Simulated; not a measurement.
# As4, a composed functional: a self-consistent calculation at fixed positions

Program: an electronic-structure code (development build), plane waves with its own PAW datasets. The cell is a known structure type with other elements put in, at an estimated volume. It was generated, and needn't be a real material.

## Input

Lengths are in Å, energies in eV and positions fractional. Keys for the starting density, mixing and convergence are left out.

```yaml
crystal:
  lattice:
    - [1.781986, 3.086485, 0.0]
    - [-1.781986, 3.086485, 0.0]
    - [0.0, 0.0, 5.931365]
  atoms:
    - { symbol: As, position: [0.3333, 0.3334, 0.0] }
    - { symbol: As, position: [0.6666, 0.6667, 0.5] }
    - { symbol: As, position: [0.3333, 0.3334, 0.374] }
    - { symbol: As, position: [0.6666, 0.6667, 0.874] }
kpoints:
  mp_grid: { grid: [6, 6, 3], shift: [0.0, 0.0, 0.5] }
magnetization:
  spin_polarized: false
scf:
  occupations: { method: fermi_dirac, width: 0.0628 }
  lower_state_search: "off"
hamiltonian:
  pseudopotentials: { kind: paw }
  xc: { exchange: { slater: 0.11, rpw86: 0.89 }, correlation: pbe }
basis:
  ecutwfc: 420
```

## Result

- Free energy: -19478.4015 eV per cell, -4869.6004 eV per atom (its zero depends on the PAW datasets)
- Energy extrapolated to zero smearing: -19478.3845 eV per cell
- Valence electrons: 60
- k-points at the start of the run: 26
- Spin: not polarised

Electrons near each atom are the smooth valence density's integral over a sphere (radii in Å: As 1.40). The spheres may overlap, only waves up to 11 Å⁻¹ are summed, and the values aren't ionic charges.

| Atom | Electrons |
|---|---|
| As 1 | 15.03 |
| As 2 | 15.03 |
| As 3 | 15.03 |
| As 4 | 15.03 |

Long-wave Fourier components of the smooth valence density, as its integral over the cell times exp(-iG·r), in electrons:

| h k l | d, Å | Re | Im |
|---|---|---|---|
| 0 1 0 | 3.087 | -20.5 | 0.01 |
| 1 0 0 | 3.087 | -20.5 | -0.01 |
| 1 1 0 | 3.087 | -20.5 | 0.00 |
| 0 0 2 | 2.966 | 19.7 | 19.9 |
| 0 1 1 | 2.738 | -11.7 | -4.88 |
| 0 1 -1 | 2.738 | 11.7 | -4.89 |
| 1 0 1 | 2.738 | -11.7 | -4.89 |
| 1 0 -1 | 2.738 | 11.7 | -4.88 |
| 1 1 1 | 2.738 | 11.7 | 4.89 |
| 1 1 -1 | 2.738 | -11.7 | 4.89 |
| 0 1 2 | 2.139 | -7.62 | -7.71 |
| 0 1 -2 | 2.139 | -7.62 | 7.72 |
| 1 0 2 | 2.139 | -7.62 | -7.72 |
| 1 0 -2 | 2.139 | -7.62 | 7.71 |

This state isn't known to be the ground state.
